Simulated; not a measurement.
# Ag2S2Fe2I2, a composed functional: a self-consistent calculation at fixed positions

Program: an electronic-structure code (development build), plane waves with its own PAW datasets. The cell is a known structure type with other elements put in, at an estimated volume. It was generated, and needn't be a real material.

## Input

Lengths are in Å, energies in eV and positions fractional. Keys for the starting density, mixing and convergence are left out.

```yaml
crystal:
  lattice:
    - [4.708205, 0.0, 0.0]
    - [0.0, 4.708205, 0.0]
    - [0.0, 0.0, 10.649791]
  atoms:
    - { symbol: Ag, position: [0.75, 0.25, 0.5] }
    - { symbol: Ag, position: [0.25, 0.75, 0.5] }
    - { symbol: S, position: [0.25, 0.25, 0.3442] }
    - { symbol: S, position: [0.75, 0.75, 0.6558] }
    - { symbol: Fe, position: [0.25, 0.75, 0.0] }
    - { symbol: Fe, position: [0.75, 0.25, 0.0] }
    - { symbol: I, position: [0.25, 0.25, 0.9256] }
    - { symbol: I, position: [0.75, 0.75, 0.0744] }
kpoints:
  mp_grid: { grid: [3, 3, 1], shift: [0, 0, 0] }
magnetization:
  spin_polarized: false
scf:
  occupations: { method: cold, width: 0.0138 }
hamiltonian:
  pseudopotentials: { kind: paw }
  xc:
    exchange: pbe
    correlation: pbe
    exx: { coeff: 0.488, omega: 0.168 }
basis:
  ecutwfc: 420
```

## Result

The hybrid ran on the mesh above. Its free energy and density were then corrected to a 4×4×2 mesh, by adding the change that a PBE run showed between the two meshes.

- Free energy: -40987.9935 eV per cell, -5123.4992 eV per atom (its zero depends on the PAW datasets)
- Valence electrons: 116
- k-points at the start of the run: 3
- Spin: not polarised

Electrons near each atom are the smooth valence density's integral over a sphere (radii in Å: Ag 1.40, S 1.32, Fe 1.40, I 1.40). The spheres may overlap, only waves up to 11 Å⁻¹ are summed, and the values aren't ionic charges.

| Atom | Electrons |
|---|---|
| Ag 1 | 17.79 |
| Ag 2 | 17.79 |
| S 3 | 4.99 |
| S 4 | 4.99 |
| Fe 5 | 15.78 |
| Fe 6 | 15.78 |
| I 7 | 15.34 |
| I 8 | 15.34 |

Long-wave Fourier components of the smooth valence density, as its integral over the cell times exp(-iG·r), in electrons:

| h k l | d, Å | Re | Im |
|---|---|---|---|
| 0 0 1 | 10.650 | 16.8 | 0.00 |
| 0 0 2 | 5.325 | 74.2 | 0.00 |
| 0 1 1 | 4.306 | 4.77 | 0.00 |
| 0 1 -1 | 4.306 | -4.77 | 0.00 |
| 1 0 1 | 4.306 | 4.77 | 0.00 |
| 1 0 -1 | 4.306 | -4.77 | 0.00 |
| 0 0 3 | 3.550 | 7.21 | 0.00 |
| 0 1 2 | 3.527 | 24.4 | 0.00 |
| 0 1 -2 | 3.527 | -24.4 | 0.00 |
| 1 0 2 | 3.527 | 24.4 | 0.00 |
| 1 0 -2 | 3.527 | -24.4 | 0.00 |
| 1 1 0 | 3.329 | 23.4 | 0.00 |
| 1 -1 0 | 3.329 | -23.4 | 0.00 |
| 1 1 1 | 3.178 | -18.3 | 0.00 |

This state isn't known to be the ground state.
